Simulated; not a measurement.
# Al2Sr4F8, a composed functional: a self-consistent calculation at fixed positions

Program: an electronic-structure code (development build), plane waves with its own PAW datasets. The cell is a known structure type with other elements put in, then strained and with its atoms displaced. It was generated, and needn't be a real material.

## Input

Lengths are in Å, energies in eV and positions fractional. Keys for the starting density, mixing and convergence are left out.

```yaml
crystal:
  lattice:
    - [3.583002, -0.012765, 0.015235]
    - [-0.036406, 10.192502, 0.021646]
    - [-0.275695, 0.0139, 6.006129]
  atoms:
    - { symbol: Al, position: [0.022954, 0.00067, 0.996725] }
    - { symbol: Al, position: [0.995697, 0.513318, 0.488101] }
    - { symbol: Sr, position: [0.497462, 0.181633, 0.438322] }
    - { symbol: Sr, position: [0.47189, 0.68804, 0.092738] }
    - { symbol: Sr, position: [0.452577, 0.822882, 0.549685] }
    - { symbol: Sr, position: [0.530378, 0.322144, 0.928482] }
    - { symbol: F, position: [0.505854, 0.431107, 0.279367] }
    - { symbol: F, position: [0.436106, 0.960962, 0.245801] }
    - { symbol: F, position: [0.461234, 0.54314, 0.727663] }
    - { symbol: F, position: [0.546405, 0.054662, 0.750657] }
    - { symbol: F, position: [0.034129, 0.179248, 0.109609] }
    - { symbol: F, position: [0.023776, 0.694383, 0.336656] }
    - { symbol: F, position: [0.972434, 0.810689, 0.879481] }
    - { symbol: F, position: [0.961619, 0.30038, 0.624602] }
kpoints:
  mp_grid: { grid: [5, 2, 3], shift: [0.5, 0.5, 0.5] }
magnetization:
  spin_polarized: false
scf:
  occupations: { method: fermi_dirac, width: 0.031 }
  lower_state_search: "off"
hamiltonian:
  pseudopotentials: { kind: paw }
  xc: { exchange: r2scan, correlation: pbe }
basis:
  ecutwfc: 500
```

## Result

- Free energy: -21788.8118 eV per cell, -1556.3437 eV per atom (its zero depends on the PAW datasets)
- Energy extrapolated to zero smearing: -21788.8055 eV per cell
- Valence electrons: 102
- k-points at the start of the run: 15
- Spin: not polarised

Electrons near each atom are the smooth valence density's integral over a sphere (radii in Å: Al 1.40, Sr 1.40, F 0.96). The spheres may overlap, only waves up to 11 Å⁻¹ are summed, and the values aren't ionic charges.

| Atom | Electrons |
|---|---|
| Al 1 | 2.20 |
| Al 2 | 1.96 |
| Sr 3 | 8.15 |
| Sr 4 | 8.15 |
| Sr 5 | 8.15 |
| Sr 6 | 8.10 |
| F 7 | 6.75 |
| F 8 | 6.78 |
| F 9 | 6.73 |
| F 10 | 6.76 |
| F 11 | 6.80 |
| F 12 | 6.84 |
| F 13 | 6.78 |
| F 14 | 6.79 |

Long-wave Fourier components of the smooth valence density, as its integral over the cell times exp(-iG·r), in electrons:

| h k l | d, Å | Re | Im |
|---|---|---|---|
| 0 1 0 | 10.192 | 1.66 | -1.23 |
| 0 0 1 | 6.007 | -1.24 | -2.12 |
| 0 1 1 | 5.185 | 3.89 | 0.80 |
| 0 1 -1 | 5.165 | -2.30 | 0.89 |
| 0 2 0 | 5.096 | -13.4 | 0.31 |
| 0 2 1 | 3.894 | -5.99 | 0.79 |
| 0 2 -1 | 3.878 | 3.41 | -2.40 |
| 1 0 0 | 3.580 | -19.4 | -3.12 |
| 0 3 0 | 3.397 | 0.35 | -3.28 |
| 1 -1 0 | 3.385 | -3.80 | -2.66 |
| 1 1 0 | 3.370 | 5.57 | 1.24 |
| 1 0 -1 | 3.133 | 9.63 | 0.48 |
| 1 0 1 | 3.021 | -2.00 | 0.99 |
| 0 0 2 | 3.004 | -9.90 | -0.36 |

This state isn't known to be the ground state.
